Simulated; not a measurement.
# Eu2Tm2O2, PBE +U: a self-consistent calculation at fixed positions

Program: an electronic-structure code (development build), plane waves with its own PAW datasets. The cell is a known structure type with other elements put in, at an estimated volume. It was generated, and needn't be a real material.

## Input

Lengths are in Å, energies in eV and positions fractional. Keys for the starting density, mixing and convergence are left out.

```yaml
crystal:
  lattice:
    - [3.651627, 0.0, 0.0]
    - [0.0, 3.651627, 0.0]
    - [0.0, 0.0, 8.610964]
  atoms:
    - { symbol: Eu, position: [0.0, 0.5, 0.68] }
    - { symbol: Eu, position: [0.5, 0.0, 0.32] }
    - { symbol: Tm, position: [0.0, 0.5, 0.125] }
    - { symbol: Tm, position: [0.5, 0.0, 0.875] }
    - { symbol: O, position: [0.0, 0.0, 0.0] }
    - { symbol: O, position: [0.5, 0.5, 0.0] }
kpoints:
  mp_grid: { grid: [5, 5, 2], shift: [0.5, 0.5, 0.0] }
magnetization:
  spin_polarized: false
scf:
  occupations: { method: fermi_dirac, width: 0.0266 }
hamiltonian:
  pseudopotentials: { kind: paw }
  xc: pbe
  hubbard:
    projectors: all-electron-ortho-atomic
    sites:
      - { species: Eu, l: f, u_eff: 5.59 }
      - { species: Tm, l: f, u_eff: 2.38 }
basis:
  ecutwfc: 420
```

## Result

- Free energy: -44473.1220 eV per cell, -7412.1870 eV per atom (its zero depends on the PAW datasets)
- Energy extrapolated to zero smearing: -44473.1054 eV per cell
- Valence electrons: 92
- k-points at the start of the run: 26 (the crystal's symmetry wasn't imposed)
- Spin: not polarised

Electrons near each atom are the smooth valence density's integral over a sphere (radii in Å: Eu 1.40, Tm 1.40, O 0.95). The spheres may overlap, only waves up to 11 Å⁻¹ are summed, and the values aren't ionic charges.

| Atom | Electrons |
|---|---|
| Eu 1 | 14.82 |
| Eu 2 | 14.82 |
| Tm 3 | 21.61 |
| Tm 4 | 21.61 |
| O 5 | 5.85 |
| O 6 | 5.85 |

Eigenvalues of the Hubbard occupation matrices (for one spin):

- Eu 1 4f: 0.01 0.01 0.01 0.12 1.00 1.00 1.00
- Eu 2 4f: 0.01 0.01 0.01 0.12 1.00 1.00 1.00
- Tm 3 4f: 0.54 0.93 0.97 0.97 0.98 0.99 0.99
- Tm 4 4f: 0.54 0.93 0.97 0.97 0.98 0.99 0.99

Long-wave Fourier components of the smooth valence density, as its integral over the cell times exp(-iG·r), in electrons:

| h k l | d, Å | Re | Im |
|---|---|---|---|
| 0 0 1 | 8.611 | 29.0 | 0.00 |
| 0 0 2 | 4.306 | -5.30 | 0.00 |
| 0 1 1 | 3.362 | 0.00 | 5.05 |
| 0 1 -1 | 3.362 | 0.00 | -5.05 |
| 1 0 1 | 3.362 | 0.00 | -5.05 |
| 1 0 -1 | 3.362 | 0.00 | 5.05 |
| 0 0 3 | 2.870 | 4.92 | 0.00 |
| 0 1 2 | 2.785 | 0.00 | 43.9 |
| 0 1 -2 | 2.785 | 0.00 | -43.9 |
| 1 0 2 | 2.785 | 0.00 | -43.9 |
| 1 0 -2 | 2.785 | 0.00 | 43.9 |
| 1 1 0 | 2.582 | -37.0 | 0.00 |
| 1 -1 0 | 2.582 | -37.0 | 0.00 |
| 1 1 1 | 2.473 | -5.26 | 0.00 |

This state isn't known to be the ground state.
